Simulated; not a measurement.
# K4Cu2Cl4Pb4, a composed functional: a self-consistent calculation at fixed positions

Program: an electronic-structure code (development build), plane waves with its own PAW datasets. The cell is a known structure type with other elements put in, at an estimated volume. It was generated, and needn't be a real material.

## Input

Lengths are in Å, energies in eV and positions fractional. Keys for the starting density, mixing and convergence are left out.

```yaml
crystal:
  lattice:
    - [0.0, 7.180529, 0.0]
    - [8.057026, -3.590265, 0.0]
    - [0.0, 0.0, -7.198376]
  atoms:
    - { symbol: K, position: [0.3672, 0.7344, 0.0] }
    - { symbol: K, position: [0.1328, 0.2656, 0.5] }
    - { symbol: K, position: [0.6328, 0.2656, 0.0] }
    - { symbol: K, position: [0.8672, 0.7344, 0.5] }
    - { symbol: Cu, position: [0.0, 0.0, 0.0] }
    - { symbol: Cu, position: [0.5, 0.0, 0.5] }
    - { symbol: Cl, position: [0.221, 0.0, 0.779] }
    - { symbol: Cl, position: [0.279, 0.0, 0.279] }
    - { symbol: Cl, position: [0.779, 0.0, 0.221] }
    - { symbol: Cl, position: [0.721, 0.0, 0.721] }
    - { symbol: Pb, position: [0.1555, 0.311, 0.0] }
    - { symbol: Pb, position: [0.3445, 0.689, 0.5] }
    - { symbol: Pb, position: [0.8445, 0.689, 0.0] }
    - { symbol: Pb, position: [0.6555, 0.311, 0.5] }
kpoints:
  mp_grid: { grid: [3, 3, 3], shift: [0.0, 0.0, 0.5] }
magnetization:
  spin_polarized: false
scf:
  occupations: { method: fermi_dirac, width: 0.0347 }
  lower_state_search: "off"
hamiltonian:
  pseudopotentials: { kind: paw }
  xc: { exchange: { pbe: 0.57, b88: 0.43 }, correlation: vwn5 }
basis:
  ecutwfc: 420
```

## Result

- Free energy: -72058.9332 eV per cell, -5147.0667 eV per atom (its zero depends on the PAW datasets)
- Energy extrapolated to zero smearing: -72058.9104 eV per cell
- Valence electrons: 158
- k-points at the start of the run: 8
- Spin: not polarised

Electrons near each atom are the smooth valence density's integral over a sphere (radii in Å: K 1.40, Cu 1.40, Cl 1.28, Pb 1.40). The spheres may overlap, only waves up to 11 Å⁻¹ are summed, and the values aren't ionic charges.

| Atom | Electrons |
|---|---|
| K 1 | 7.86 |
| K 2 | 7.86 |
| K 3 | 7.86 |
| K 4 | 7.86 |
| Cu 5 | 18.78 |
| Cu 6 | 18.78 |
| Cl 7 | 6.28 |
| Cl 8 | 6.28 |
| Cl 9 | 6.28 |
| Cl 10 | 6.28 |
| Pb 11 | 12.05 |
| Pb 12 | 12.05 |
| Pb 13 | 12.05 |
| Pb 14 | 12.05 |

Long-wave Fourier components of the smooth valence density, as its integral over the cell times exp(-iG·r), in electrons:

| h k l | d, Å | Re | Im |
|---|---|---|---|
| 0 1 0 | 8.057 | 39.8 | 0.00 |
| 1 0 1 | 4.848 | 40.1 | 0.00 |
| 1 0 -1 | 4.848 | 40.1 | 0.00 |
| 1 -1 1 | 4.848 | 40.1 | 0.00 |
| 1 -1 -1 | 4.848 | 40.1 | 0.00 |
| 0 2 0 | 4.029 | 0.10 | 0.00 |
| 1 1 1 | 3.692 | 15.8 | 0.00 |
| 1 1 -1 | 3.692 | 15.8 | 0.00 |
| 1 -2 1 | 3.692 | 15.8 | 0.00 |
| 1 -2 -1 | 3.692 | 15.8 | 0.00 |
| 0 0 2 | 3.599 | 73.3 | 0.00 |
| 2 -1 0 | 3.590 | 73.2 | 0.00 |
| 0 1 2 | 3.286 | 1.08 | 0.00 |
| 0 1 -2 | 3.286 | 1.08 | 0.00 |

This state isn't known to be the ground state.
